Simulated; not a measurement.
# Lu2YbSi2, a composed functional: a self-consistent calculation at fixed positions

Program: an electronic-structure code (development build), plane waves with its own PAW datasets. The cell is a known structure type with other elements put in, then strained and with its atoms displaced. It was generated, and needn't be a real material.

## Input

Lengths are in Å, energies in eV and positions fractional. Keys for the starting density, mixing and convergence are left out.

```yaml
crystal:
  lattice:
    - [-0.035507, 4.583529, 0.019302]
    - [4.507287, -0.035507, -0.00648]
    - [2.243307, 2.251916, -5.356942]
  atoms:
    - { symbol: Lu, position: [0.753023, 0.267759, 0.497924] }
    - { symbol: Lu, position: [0.266914, 0.764802, 0.49909] }
    - { symbol: Yb, position: [0.007661, 0.00815, 0.001731] }
    - { symbol: Si, position: [0.380328, 0.378693, 0.240672] }
    - { symbol: Si, position: [0.640106, 0.604495, 0.746854] }
kpoints:
  mp_grid: { grid: [4, 4, 4], shift: [0.5, 0.0, 0.5] }
magnetization:
  spin_polarized: false
scf:
  occupations: { method: fermi_dirac }
  lower_state_search: standard
hamiltonian:
  pseudopotentials: { kind: paw }
  xc: { exchange: r2scan, correlation: pbesol }
basis:
  ecutwfc: 500
```

## Result

- Free energy: -44612.3275 eV per cell, -8922.4655 eV per atom (its zero depends on the PAW datasets)
- Energy extrapolated to zero smearing: -44612.2509 eV per cell
- Valence electrons: 82
- k-points at the start of the run: 32
- Spin: not polarised

Electrons near each atom are the smooth valence density's integral over a sphere (radii in Å: Lu 1.40, Yb 1.40, Si 1.40). The spheres may overlap, only waves up to 11 Å⁻¹ are summed, and the values aren't ionic charges.

| Atom | Electrons |
|---|---|
| Lu 1 | 23.19 |
| Lu 2 | 23.16 |
| Yb 3 | 21.93 |
| Si 4 | 3.60 |
| Si 5 | 3.65 |

Long-wave Fourier components of the smooth valence density, as its integral over the cell times exp(-iG·r), in electrons:

| h k l | d, Å | Re | Im |
|---|---|---|---|
| 0 0 1 | 5.363 | -22.8 | -0.64 |
| 1 0 0 | 4.227 | 14.5 | -0.62 |
| 1 0 1 | 4.202 | 17.8 | -1.16 |
| 0 1 1 | 4.159 | 16.5 | -1.51 |
| 0 1 0 | 4.151 | 15.5 | -1.15 |
| 1 -1 0 | 3.239 | -15.8 | -1.71 |
| 1 1 1 | 3.189 | -15.5 | 3.72 |
| 1 0 -1 | 2.830 | 18.7 | -0.83 |
| 1 0 2 | 2.808 | 15.4 | -1.01 |
| 0 1 2 | 2.805 | 17.1 | -0.88 |
| 0 1 -1 | 2.797 | 17.4 | -0.59 |
| 1 -1 -1 | 2.782 | 48.2 | 1.26 |
| 1 -1 1 | 2.763 | 48.3 | 1.50 |
| 1 1 0 | 2.745 | 47.5 | -6.91 |

This state isn't known to be the ground state.
